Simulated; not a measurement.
# In2Br6, PBE: a self-consistent calculation at fixed positions

Program: an electronic-structure code (development build), plane waves with its own PAW datasets. The cell is strained, with displaced atoms. It was generated, and needn't be a real material.

## Input

Lengths are in Å, energies in eV and positions fractional. Keys for the starting density, mixing and convergence are left out.

```yaml
crystal:
  lattice:
    - [6.534614, -0.020737, -0.006663]
    - [3.285468, -5.837177, 0.021391]
    - [2.128514, 0.019905, -6.281287]
  atoms:
    - { symbol: In, position: [0.167456, 0.665608, 0.994423] }
    - { symbol: In, position: [0.831201, 0.320988, 0.002123] }
    - { symbol: Br, position: [0.232884, 0.998007, 0.746304] }
    - { symbol: Br, position: [0.778414, 0.003222, 0.241236] }
    - { symbol: Br, position: [0.920401, 0.652802, 0.759129] }
    - { symbol: Br, position: [0.430364, 0.64647, 0.240612] }
    - { symbol: Br, position: [0.067385, 0.345967, 0.228309] }
    - { symbol: Br, position: [0.577254, 0.357274, 0.759082] }
kpoints:
  mp_grid: { grid: [4, 3, 3], shift: [0.0, 0.0, 0.5] }
magnetization:
  spin_polarized: false
scf:
  occupations: { method: fermi_dirac }
  lower_state_search: "off"
hamiltonian:
  pseudopotentials: { kind: paw }
  xc: pbe
basis:
  ecutwfc: 420
```

## Result

- Free energy: -27900.8925 eV per cell, -3487.6116 eV per atom (its zero depends on the PAW datasets)
- Energy extrapolated to zero smearing: -27900.8925 eV per cell
- Valence electrons: 68
- k-points at the start of the run: 19
- Spin: not polarised

Electrons near each atom are the smooth valence density's integral over a sphere (radii in Å: In 1.40, Br 1.40). The spheres may overlap, only waves up to 11 Å⁻¹ are summed, and the values aren't ionic charges.

| Atom | Electrons |
|---|---|
| In 1 | 11.43 |
| In 2 | 11.51 |
| Br 3 | 6.09 |
| Br 4 | 6.13 |
| Br 5 | 6.10 |
| Br 6 | 6.11 |
| Br 7 | 6.13 |
| Br 8 | 6.14 |

Long-wave Fourier components of the smooth valence density, as the integral over the cell of the density times exp(-iG·r), in electrons:

| h k l | d, Å | Re | Im |
|---|---|---|---|
| 0 0 1 | 6.279 | 24.1 | 0.32 |
| 0 1 0 | 5.827 | -12.1 | -0.39 |
| 1 1 0 | 5.484 | 13.3 | -0.31 |
| 1 0 0 | 5.445 | 11.9 | 0.56 |
| 1 1 1 | 4.864 | 10.8 | 0.22 |
| 1 0 1 | 4.863 | 11.7 | 0.08 |
| 0 1 -1 | 4.289 | -8.68 | -0.45 |
| 0 1 1 | 4.253 | -10.3 | -0.89 |
| 1 1 -1 | 3.652 | 8.81 | 0.81 |
| 1 0 -1 | 3.630 | 7.55 | 0.43 |
| 1 2 0 | 3.303 | -15.6 | -1.37 |
| 1 -1 0 | 3.277 | -14.8 | 0.52 |
| 2 1 1 | 3.215 | 16.2 | 0.82 |
| 1 2 1 | 3.144 | 2.78 | -1.31 |

This state isn't known to be the ground state.
